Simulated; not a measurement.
# K3Ag3As2, LDA: a self-consistent calculation at fixed positions

Program: an electronic-structure code (development build), plane waves with its own PAW datasets. The cell matches entry 7209371 of the Crystallography Open Database, at 1.037 times its volume per atom.

## Input

Lengths are in Å, energies in eV and positions fractional. Keys for the starting density, mixing and convergence are left out.

```yaml
crystal:
  lattice:
    - [3.03154295, 1.75025803, 7.20350276]
    - [-3.03154295, 1.75025803, 7.20350276]
    - [0.0, -3.50052619, 7.20350276]
  atoms:
    - { symbol: K, position: [0.5, 0.5, 0.5] }
    - { symbol: Ag, position: [0.5, 0.5, 0.0] }
    - { symbol: Ag, position: [0.0, 0.5, 0.5] }
    - { symbol: Ag, position: [0.5, 0.0, 0.5] }
    - { symbol: K, position: [0.0926, 0.0926, 0.0926] }
    - { symbol: K, position: [0.9074, 0.9074, 0.9074] }
    - { symbol: As, position: [0.7544, 0.7544, 0.7544] }
    - { symbol: As, position: [0.2456, 0.2456, 0.2456] }
kpoints:
  mp_grid: { grid: [4, 4, 4], shift: [0.0, 0.0, 0.0] }
magnetization:
  spin_polarized: false
scf:
  occupations: { method: tetrahedron }
  lower_state_search: "off"
hamiltonian:
  pseudopotentials: { kind: paw }
  xc: lda
basis:
  ecutwfc: 420
```

## Result

- Free energy: -36413.0416 eV per cell, -4551.6302 eV per atom (its zero depends on the PAW datasets)
- Valence electrons: 114
- k-points at the start of the run: 13
- Spin: not polarised

Electrons near each atom are the smooth valence density's integral over a sphere (radii in Å: K 1.40, Ag 1.40, As 1.40). The spheres may overlap, only waves up to 11 Å⁻¹ are summed, and the values aren't ionic charges.

| Atom | Electrons |
|---|---|
| K 1 | 7.80 |
| Ag 2 | 18.08 |
| Ag 3 | 18.08 |
| Ag 4 | 18.08 |
| K 5 | 7.84 |
| K 6 | 7.84 |
| As 7 | 14.05 |
| As 8 | 14.05 |

Long-wave Fourier components of the smooth valence density, as its integral over the cell times exp(-iG·r), in electrons:

| h k l | d, Å | Re | Im |
|---|---|---|---|
| 1 1 1 | 7.204 | 39.9 | 0.00 |
| 0 1 0 | 5.102 | -10.8 | 0.00 |
| 1 0 0 | 5.102 | -10.8 | 0.00 |
| 0 0 1 | 5.102 | -10.8 | 0.00 |
| 0 1 1 | 4.723 | -29.1 | 0.00 |
| 1 0 1 | 4.723 | -29.1 | 0.00 |
| 1 1 0 | 4.723 | -29.1 | 0.00 |
| 1 1 2 | 3.765 | 6.11 | 0.00 |
| 1 2 1 | 3.765 | 6.11 | 0.00 |
| 2 1 1 | 3.765 | 6.11 | 0.00 |
| 2 2 2 | 3.602 | 15.0 | 0.00 |
| 1 2 2 | 3.337 | -26.6 | 0.00 |
| 2 1 2 | 3.337 | -26.6 | 0.00 |
| 2 2 1 | 3.337 | -26.6 | 0.00 |

This state isn't known to be the ground state.
